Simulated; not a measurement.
# SCs, a composed functional: a self-consistent calculation at fixed positions

Program: an electronic-structure code (development build), plane waves with its own PAW datasets. The system is an isolated atom, molecule or cluster in a periodic box.

## Input

Lengths are in Å, energies in eV and positions fractional. Keys for the starting density, mixing and convergence are left out.

```yaml
crystal:
  lattice:
    - [12.991803, 0.0, 0.0]
    - [0.0, 13.326715, 0.0]
    - [0.0, 0.0, 13.154275]
  atoms:
    - { symbol: S, position: [0.27402, 0.954717, 0.10492] }
    - { symbol: Cs, position: [0.401612, 0.771599, 0.338439] }
kpoints:
  mp_grid: { grid: [1, 1, 1], shift: [0.0, 0.0, 0.0] }
magnetization:
  spin_polarized: false
scf:
  occupations: { method: fermi_dirac }
  lower_state_search: "off"
hamiltonian:
  pseudopotentials: { kind: paw }
  xc: { exchange: { slater: 0.19, pbe: 0.81 }, correlation: pbe }
basis:
  ecutwfc: 420
```

## Result

- Free energy: -6517.8701 eV per cell, -3258.9351 eV per atom (its zero depends on the PAW datasets)
- Energy extrapolated to zero smearing: -6517.7403 eV per cell
- Valence electrons: 15
- k-points at the start of the run: 1
- Spin: not polarised

Electrons near each atom are the smooth valence density's integral over a sphere (radii in Å: S 1.32, Cs 1.40). The spheres may overlap, only waves up to 11 Å⁻¹ are summed, and the values aren't ionic charges.

| Atom | Electrons |
|---|---|
| S 1 | 4.91 |
| Cs 2 | 6.65 |

Long-wave Fourier components of the smooth valence density, as its integral over the cell times exp(-iG·r), in electrons:

| h k l | d, Å | Re | Im |
|---|---|---|---|
| 0 1 0 | 13.327 | 7.22 | 9.55 |
| 0 0 1 | 13.154 | 0.96 | -10.6 |
| 1 0 0 | 12.992 | -7.32 | -10.8 |
| 0 1 1 | 9.362 | 11.4 | -6.95 |
| 0 1 -1 | 9.362 | -3.24 | 1.98 |
| 1 1 0 | 9.303 | 4.25 | -12.6 |
| 1 -1 0 | 9.303 | -7.67 | -0.10 |
| 1 0 1 | 9.243 | -4.91 | 3.22 |
| 1 0 -1 | 9.243 | 9.77 | -8.14 |
| 1 1 1 | 7.595 | -9.91 | -4.44 |
| 1 1 -1 | 7.595 | 7.68 | 2.05 |
| 1 -1 1 | 7.595 | 1.68 | -1.15 |
| 1 -1 -1 | 7.595 | -0.56 | -12.4 |
| 0 2 0 | 6.663 | -1.89 | 4.78 |

This state isn't known to be the ground state.
